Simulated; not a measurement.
# NaAlO2Si2Se2Zr2, r2SCAN: a self-consistent calculation at fixed positions

Program: an electronic-structure code (development build), plane waves with its own PAW datasets. The cell is a stack of two films. It was generated, and needn't be a real material.

## Input

Lengths are in Å, energies in eV and positions fractional. Keys for the starting density, mixing and convergence are left out.

```yaml
crystal:
  lattice:
    - [3.178102, 0.023421, -0.018391]
    - [-0.033084, -4.555389, 0.007226]
    - [-0.059142, -0.016451, 10.349074]
  atoms:
    - { symbol: Na, position: [0.390296, 0.373805, 0.058668] }
    - { symbol: Al, position: [0.908961, 0.858851, 0.067977] }
    - { symbol: O, position: [0.461138, 0.023963, 0.169824] }
    - { symbol: O, position: [0.923651, 0.591698, 0.194159] }
    - { symbol: Si, position: [0.477172, 0.264907, 0.614095] }
    - { symbol: Si, position: [0.921128, 0.748496, 0.602849] }
    - { symbol: Se, position: [0.389884, 0.756736, 0.348511] }
    - { symbol: Se, position: [0.915876, 0.220181, 0.880788] }
    - { symbol: Zr, position: [0.447216, 0.742624, 0.774801] }
    - { symbol: Zr, position: [0.930558, 0.261061, 0.42335] }
kpoints:
  mp_grid: { grid: [6, 4, 2], shift: [0.5, 0.0, 0.5] }
magnetization:
  spin_polarized: false
scf:
  occupations: { method: fermi_dirac, width: 0.0124 }
  lower_state_search: "off"
hamiltonian:
  pseudopotentials: { kind: paw }
  xc: r2scan
basis:
  ecutwfc: 500
```

## Result

- Free energy: -23790.2203 eV per cell, -2379.0220 eV per atom (its zero depends on the PAW datasets)
- Energy extrapolated to zero smearing: -23790.2194 eV per cell
- Valence electrons: 88
- k-points at the start of the run: 24
- Spin: not polarised

Electrons near each atom are the smooth valence density's integral over a sphere (radii in Å: Na 1.40, Al 1.40, O 0.95, Si 1.40, Se 1.40, Zr 1.40). The spheres may overlap, only waves up to 11 Å⁻¹ are summed, and the values aren't ionic charges.

| Atom | Electrons |
|---|---|
| Na 1 | 9.01 |
| Al 2 | 2.85 |
| O 3 | 5.69 |
| O 4 | 5.71 |
| Si 5 | 3.60 |
| Si 6 | 3.73 |
| Se 7 | 15.01 |
| Se 8 | 15.26 |
| Zr 9 | 10.37 |
| Zr 10 | 10.13 |

Long-wave Fourier components of the smooth valence density, as its integral over the cell times exp(-iG·r), in electrons:

| h k l | d, Å | Re | Im |
|---|---|---|---|
| 0 0 1 | 10.348 | 3.92 | -6.50 |
| 0 0 2 | 5.174 | -6.07 | 17.0 |
| 0 1 0 | 4.555 | -1.93 | -2.14 |
| 0 1 1 | 4.174 | 6.77 | -9.90 |
| 0 1 -1 | 4.164 | -9.12 | -14.2 |
| 0 0 3 | 3.450 | -4.56 | -8.69 |
| 0 1 2 | 3.424 | -0.69 | -16.0 |
| 0 1 -2 | 3.414 | -4.84 | -23.9 |
| 1 0 0 | 3.178 | -4.53 | -3.42 |
| 1 0 -1 | 3.047 | 8.06 | -5.06 |
| 1 0 1 | 3.028 | -5.91 | 8.56 |
| 0 1 3 | 2.754 | 1.71 | 15.5 |
| 0 1 -3 | 2.746 | -9.12 | 7.03 |
| 1 0 -2 | 2.722 | 8.66 | -6.52 |

This state isn't known to be the ground state.
